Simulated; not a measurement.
# Eu2C4, r2SCAN: a self-consistent calculation at fixed positions

Program: an electronic-structure code (development build), plane waves with its own PAW datasets. The cell is a slab in vacuum. It was generated, and needn't be a real material.

## Input

Lengths are in Å, energies in eV and positions fractional. Keys for the starting density, mixing and convergence are left out.

```yaml
crystal:
  lattice:
    - [7.709509, 0.0, 0.0]
    - [2.129483, 6.79703, 0.0]
    - [0.0, 0.0, 10.448869]
  atoms:
    - { symbol: Eu, position: [0.750276, 0.24352, 0.025998] }
    - { symbol: Eu, position: [0.249275, 0.250312, 0.186101] }
    - { symbol: C, position: [0.942053, 0.534163, 0.04231] }
    - { symbol: C, position: [0.549877, 0.970286, 0.040654] }
    - { symbol: C, position: [0.055054, 0.960291, 0.168515] }
    - { symbol: C, position: [0.446563, 0.535372, 0.167758] }
kpoints:
  mp_grid: { grid: [3, 3, 1], shift: [0.5, 0.0, 0.0] }
magnetization:
  spin_polarized: false
scf:
  occupations: { method: fermi_dirac }
  lower_state_search: standard
hamiltonian:
  pseudopotentials: { kind: paw }
  xc: r2scan
basis:
  ecutwfc: 500
```

## Result

- Free energy: -18525.9811 eV per cell, -3087.6635 eV per atom (its zero depends on the PAW datasets)
- Valence electrons: 50
- Spin: not polarised

Electrons near each atom are the smooth valence density's integral over a sphere (radii in Å: Eu 1.40, C 1.06). The spheres may overlap, only waves up to 11 Å⁻¹ are summed, and the values aren't ionic charges.

| Atom | Electrons |
|---|---|
| Eu 1 | 14.57 |
| Eu 2 | 14.57 |
| C 3 | 3.00 |
| C 4 | 3.02 |
| C 5 | 3.00 |
| C 6 | 3.00 |

Long-wave Fourier components of the smooth valence density, as the integral over the cell of the density times exp(-iG·r), in electrons:

| h k l | d, Å | Re | Im |
|---|---|---|---|
| 0 0 1 | 10.449 | 33.4 | -26.1 |
| 0 1 0 | 6.797 | 0.56 | -25.5 |
| 1 0 1 | 6.015 | -12.0 | 9.30 |
| 1 0 -1 | 6.015 | 11.9 | 9.46 |
| 1 1 0 | 5.959 | 0.01 | 0.49 |
| 0 1 1 | 5.698 | -12.6 | -16.9 |
| 0 1 -1 | 5.698 | 13.8 | -16.9 |
| 0 0 2 | 5.224 | 5.88 | -23.5 |
| 1 1 1 | 5.176 | 4.64 | 6.15 |
| 1 1 -1 | 5.176 | 4.46 | -5.25 |
| 1 -1 0 | 4.382 | -0.12 | 0.29 |
| 1 0 2 | 4.260 | -5.77 | 23.0 |
| 1 0 -2 | 4.260 | 5.52 | 23.1 |
| 0 1 2 | 4.142 | -10.7 | -2.93 |

This state isn't known to be the ground state. Spin polarisation was switched off, and a magnetic state may lie much lower.
